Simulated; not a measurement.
# Zn2Li2, LDA: a self-consistent calculation at fixed positions

Program: an electronic-structure code (development build), plane waves with its own PAW datasets. The cell is strained, with displaced atoms. It was generated, and needn't be a real material.

## Input

Lengths are in Å, energies in eV and positions fractional. Keys for the starting density, mixing and convergence are left out.

```yaml
crystal:
  lattice:
    - [0.157128, 3.052782, 3.151089]
    - [3.176027, 0.053134, 3.255084]
    - [3.143843, 3.124592, 0.085318]
  atoms:
    - { symbol: Zn, position: [0.506147, 0.503845, 0.495534] }
    - { symbol: Zn, position: [0.755148, 0.73829, 0.744278] }
    - { symbol: Li, position: [0.991458, 0.011951, 0.007926] }
    - { symbol: Li, position: [0.265004, 0.266015, 0.22809] }
kpoints:
  mp_grid: { grid: [5, 5, 5], shift: [0.5, 0.5, 0.0] }
magnetization:
  spin_polarized: false
scf:
  occupations: { method: fermi_dirac, width: 0.0168 }
  lower_state_search: "off"
hamiltonian:
  pseudopotentials: { kind: paw }
  xc: lda
basis:
  ecutwfc: 420
```

## Result

- Free energy: -6896.5449 eV per cell, -1724.1362 eV per atom (its zero depends on the PAW datasets)
- Energy extrapolated to zero smearing: -6896.5443 eV per cell
- Valence electrons: 30
- k-points at the start of the run: 63
- Spin: not polarised

Electrons near each atom are the smooth valence density's integral over a sphere (radii in Å: Zn 1.40, Li 1.40). The spheres may overlap, only waves up to 11 Å⁻¹ are summed, and the values aren't ionic charges.

| Atom | Electrons |
|---|---|
| Zn 1 | 11.25 |
| Zn 2 | 11.25 |
| Li 3 | 2.79 |
| Li 4 | 2.78 |

Long-wave Fourier components of the smooth valence density, as its integral over the cell times exp(-iG·r), in electrons:

| h k l | d, Å | Re | Im |
|---|---|---|---|
| 1 1 1 | 3.693 | -6.44 | -7.09 |
| 0 1 0 | 3.607 | -8.11 | 7.26 |
| 0 0 1 | 3.563 | -7.21 | 6.82 |
| 1 0 0 | 3.451 | -6.96 | 7.53 |
| 1 1 0 | 3.156 | 0.03 | -0.58 |
| 0 1 1 | 3.075 | 0.04 | -1.21 |
| 1 0 1 | 3.060 | 0.00 | -0.21 |
| 1 2 1 | 2.273 | 17.0 | 0.17 |
| 1 1 2 | 2.215 | 16.8 | 0.67 |
| 0 1 -1 | 2.206 | 16.7 | -0.50 |
| 2 1 1 | 2.188 | 16.7 | -0.45 |
| 1 0 -1 | 2.139 | 16.3 | -1.10 |
| 1 -1 0 | 2.126 | 16.3 | -0.60 |
| 2 2 1 | 1.929 | -5.76 | 5.15 |

This state isn't known to be the ground state.
